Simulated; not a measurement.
# Pb2Y, PBE: a self-consistent calculation at fixed positions

Program: an electronic-structure code (development build), plane waves with its own PAW datasets. The cell is a crystal's, with a point defect. It was generated, and needn't be a real material.

## Input

Lengths are in Å, energies in eV and positions fractional. Keys for the starting density, mixing and convergence are left out.

```yaml
crystal:
  lattice:
    - [4.88915, 0.052964, -0.092207]
    - [0.052964, 4.986296, -0.088823]
    - [-0.092207, -0.088823, 4.799568]
  atoms:
    - { symbol: Pb, position: [0.983036, 0.544973, 0.438552] }
    - { symbol: Pb, position: [0.493116, 0.988037, 0.481964] }
    - { symbol: "Y", position: [0.014285, 0.008766, 0.019891] }
kpoints:
  mp_grid: { grid: [4, 4, 4], shift: [0.5, 0.5, 0.0] }
magnetization:
  spin_polarized: false
scf:
  occupations: { method: fermi_dirac }
  lower_state_search: "off"
hamiltonian:
  pseudopotentials: { kind: paw }
  xc: pbe
basis:
  ecutwfc: 420
```

## Result

- Free energy: -27661.6481 eV per cell, -9220.5494 eV per atom (its zero depends on the PAW datasets)
- Energy extrapolated to zero smearing: -27661.6150 eV per cell
- Valence electrons: 39
- k-points at the start of the run: 32
- Spin: not polarised

Electrons near each atom are the smooth valence density's integral over a sphere (radii in Å: Pb 1.40, Y 1.40). The spheres may overlap, only waves up to 11 Å⁻¹ are summed, and the values aren't ionic charges.

| Atom | Electrons |
|---|---|
| Pb 1 | 12.02 |
| Pb 2 | 12.02 |
| Y 3 | 8.73 |

Long-wave Fourier components of the smooth valence density, as its integral over the cell times exp(-iG·r), in electrons:

| h k l | d, Å | Re | Im |
|---|---|---|---|
| 0 1 0 | 4.983 | 8.27 | 3.44 |
| 1 0 0 | 4.886 | 7.70 | -0.02 |
| 0 0 1 | 4.795 | -12.8 | -6.18 |
| 1 1 0 | 3.525 | -11.2 | -0.37 |
| 0 1 -1 | 3.518 | 4.14 | -4.54 |
| 1 0 -1 | 3.488 | 6.29 | 2.03 |
| 1 -1 0 | 3.454 | -10.5 | -3.22 |
| 0 1 1 | 3.395 | 5.80 | -1.77 |
| 1 0 1 | 3.360 | 6.44 | -3.92 |
| 1 1 -1 | 2.914 | 18.4 | -3.90 |
| 1 -1 -1 | 2.805 | 18.6 | -0.55 |
| 1 -1 1 | 2.800 | 16.5 | 4.64 |
| 1 1 1 | 2.772 | 17.8 | 1.73 |
| 0 2 0 | 2.491 | 15.2 | -2.72 |

This state isn't known to be the ground state.
